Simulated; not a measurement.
# Ba2Cd2Sb2F2LiBO4Si, PBE: a self-consistent calculation at fixed positions

Program: an electronic-structure code (development build), plane waves with its own PAW datasets. The cell is a stack of two films. It was generated, and needn't be a real material.

## Input

Lengths are in Å, energies in eV and positions fractional. Keys for the starting density, mixing and convergence are left out.

```yaml
crystal:
  lattice:
    - [4.347202, -0.013799, -0.017024]
    - [-0.013799, 4.725367, -0.011105]
    - [-0.052677, -0.034361, 13.209519]
  atoms:
    - { symbol: Ba, position: [0.587223, 0.272262, 0.186891] }
    - { symbol: Ba, position: [0.095077, 0.758536, 0.396521] }
    - { symbol: Cd, position: [0.593961, 0.74929, 0.654956] }
    - { symbol: Cd, position: [0.093552, 0.265435, 0.658185] }
    - { symbol: Sb, position: [0.569584, 0.268507, 0.52495] }
    - { symbol: Sb, position: [0.105659, 0.747088, 0.070289] }
    - { symbol: F, position: [0.59017, 0.774935, 0.29145] }
    - { symbol: F, position: [0.061699, 0.271766, 0.299014] }
    - { symbol: Li, position: [0.972972, 0.771018, 0.763146] }
    - { symbol: B, position: [0.433347, 0.759567, 0.883686] }
    - { symbol: O, position: [0.114362, 0.02997, 0.943164] }
    - { symbol: O, position: [0.203925, 0.422473, 0.838153] }
    - { symbol: O, position: [0.801332, 0.497028, 0.950732] }
    - { symbol: O, position: [0.741046, 0.116338, 0.830072] }
    - { symbol: Si, position: [0.45395, 0.262701, 0.753247] }
kpoints:
  mp_grid: { grid: [4, 4, 2], shift: [0.5, 0.0, 0.0] }
magnetization:
  spin_polarized: false
scf:
  occupations: { method: gaussian, width: 0.0132 }
  lower_state_search: "off"
hamiltonian:
  pseudopotentials: { kind: paw }
  xc: pbe
basis:
  ecutwfc: 420
```

## Result

- Free energy: -46254.2385 eV per cell, -3083.6159 eV per atom (its zero depends on the PAW datasets)
- Energy extrapolated to zero smearing: -46254.2383 eV per cell
- Valence electrons: 138
- k-points at the start of the run: 16
- Spin: not polarised

Electrons near each atom are the smooth valence density's integral over a sphere (radii in Å: Ba 1.40, Cd 1.40, Sb 1.40, F 0.96, Li 1.40, B 1.15, O 0.95, Si 1.40). The spheres may overlap, only waves up to 11 Å⁻¹ are summed, and the values aren't ionic charges.

| Atom | Electrons |
|---|---|
| Ba 1 | 7.36 |
| Ba 2 | 7.38 |
| Cd 3 | 18.91 |
| Cd 4 | 19.21 |
| Sb 5 | 13.24 |
| Sb 6 | 13.04 |
| F 7 | 6.70 |
| F 8 | 6.70 |
| Li 9 | 3.24 |
| B 10 | 2.00 |
| O 11 | 5.38 |
| O 12 | 5.60 |
| O 13 | 5.31 |
| O 14 | 5.56 |
| Si 15 | 5.12 |

Long-wave Fourier components of the smooth valence density, as its integral over the cell times exp(-iG·r), in electrons:

| h k l | d, Å | Re | Im |
|---|---|---|---|
| 0 0 1 | 13.209 | -10.9 | 23.7 |
| 0 0 2 | 6.604 | -9.58 | -18.7 |
| 0 1 0 | 4.725 | -4.28 | -5.11 |
| 0 1 -1 | 4.456 | -8.45 | 13.4 |
| 0 1 1 | 4.442 | 10.1 | 11.0 |
| 0 0 3 | 4.403 | 24.4 | 11.6 |
| 1 0 0 | 4.347 | 4.18 | -0.44 |
| 1 0 -1 | 4.139 | 18.7 | -4.73 |
| 1 0 1 | 4.120 | 15.2 | -8.57 |
| 0 1 -2 | 3.852 | -2.12 | 1.08 |
| 0 1 2 | 3.834 | 0.41 | 5.72 |
| 1 0 -2 | 3.644 | 1.63 | -9.29 |
| 1 0 2 | 3.618 | 2.74 | 5.31 |
| 0 0 4 | 3.302 | -13.5 | 1.84 |

This state isn't known to be the ground state.
